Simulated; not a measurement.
# S8Dy4Cu4, a composed functional: a self-consistent calculation at fixed positions

Program: an electronic-structure code (development build), plane waves with its own PAW datasets. The cell is disordered. It was generated, and needn't be a real material.

## Input

Lengths are in Å, energies in eV and positions fractional. Keys for the starting density, mixing and convergence are left out.

```yaml
crystal:
  lattice:
    - [6.291518, -1.223419, -1.27665]
    - [0.408483, 7.087137, -0.020457]
    - [-1.638025, 0.027071, 7.804037]
  atoms:
    - { symbol: S, position: [0.611821, 0.63428, 0.936799] }
    - { symbol: S, position: [0.034161, 0.275942, 0.685296] }
    - { symbol: S, position: [0.722768, 0.421824, 0.163198] }
    - { symbol: S, position: [0.695717, 0.202691, 0.371104] }
    - { symbol: S, position: [0.636054, 0.738641, 0.233843] }
    - { symbol: S, position: [0.680524, 0.329207, 0.865674] }
    - { symbol: S, position: [0.982821, 0.721053, 0.210827] }
    - { symbol: S, position: [0.988378, 0.182038, 0.045616] }
    - { symbol: Dy, position: [0.716564, 0.545487, 0.570126] }
    - { symbol: Dy, position: [0.372033, 0.035737, 0.023218] }
    - { symbol: Dy, position: [0.252699, 0.686797, 0.596495] }
    - { symbol: Dy, position: [0.190415, 0.553949, 0.99324] }
    - { symbol: Cu, position: [0.792213, 0.905427, 0.816709] }
    - { symbol: Cu, position: [0.084544, 0.310506, 0.364363] }
    - { symbol: Cu, position: [0.339262, 0.122664, 0.638566] }
    - { symbol: Cu, position: [0.904948, 0.948869, 0.526455] }
kpoints:
  mp_grid: { grid: [3, 3, 3], shift: [0.0, 0.5, 0.5] }
magnetization:
  spin_polarized: false
scf:
  occupations: { method: fermi_dirac }
hamiltonian:
  pseudopotentials: { kind: paw }
  xc: { exchange: r2scan, correlation: pbesol }
basis:
  ecutwfc: 500
```

## Result

- Free energy: -76312.7209 eV per cell, -4769.5451 eV per atom (its zero depends on the PAW datasets)
- Energy extrapolated to zero smearing: -76312.0512 eV per cell
- Valence electrons: 204
- k-points at the start of the run: 14
- Spin: not polarised

Electrons near each atom are the smooth valence density's integral over a sphere (radii in Å: S 1.32, Dy 1.40, Cu 1.40). The spheres may overlap, only waves up to 11 Å⁻¹ are summed, and the values aren't ionic charges.

| Atom | Electrons |
|---|---|
| S 1 | 5.54 |
| S 2 | 5.35 |
| S 3 | 5.49 |
| S 4 | 5.41 |
| S 5 | 5.46 |
| S 6 | 5.40 |
| S 7 | 5.37 |
| S 8 | 5.38 |
| Dy 9 | 17.79 |
| Dy 10 | 17.70 |
| Dy 11 | 17.78 |
| Dy 12 | 17.78 |
| Cu 13 | 18.25 |
| Cu 14 | 18.31 |
| Cu 15 | 18.29 |
| Cu 16 | 18.36 |

Long-wave Fourier components of the smooth valence density, as its integral over the cell times exp(-iG·r), in electrons:

| h k l | d, Å | Re | Im |
|---|---|---|---|
| 0 0 1 | 7.327 | -17.2 | 26.6 |
| 0 1 0 | 7.021 | 5.83 | 2.49 |
| 1 0 0 | 5.954 | 18.6 | -5.45 |
| 1 0 -1 | 5.897 | -16.0 | 0.80 |
| 0 1 -1 | 5.252 | 16.0 | -12.4 |
| 1 -1 0 | 4.911 | 10.2 | 6.11 |
| 0 1 1 | 4.905 | -14.9 | 19.7 |
| 1 -1 -1 | 4.732 | -30.5 | -8.12 |
| 1 1 -1 | 4.327 | 2.00 | 5.98 |
| 1 1 0 | 4.244 | -18.5 | 1.05 |
| 1 0 1 | 3.925 | -21.0 | -19.2 |
| 1 0 -2 | 3.876 | 24.5 | -37.7 |
| 0 0 2 | 3.663 | 35.3 | -21.1 |
| 1 -1 1 | 3.639 | -12.0 | 14.2 |

This state isn't known to be the ground state.
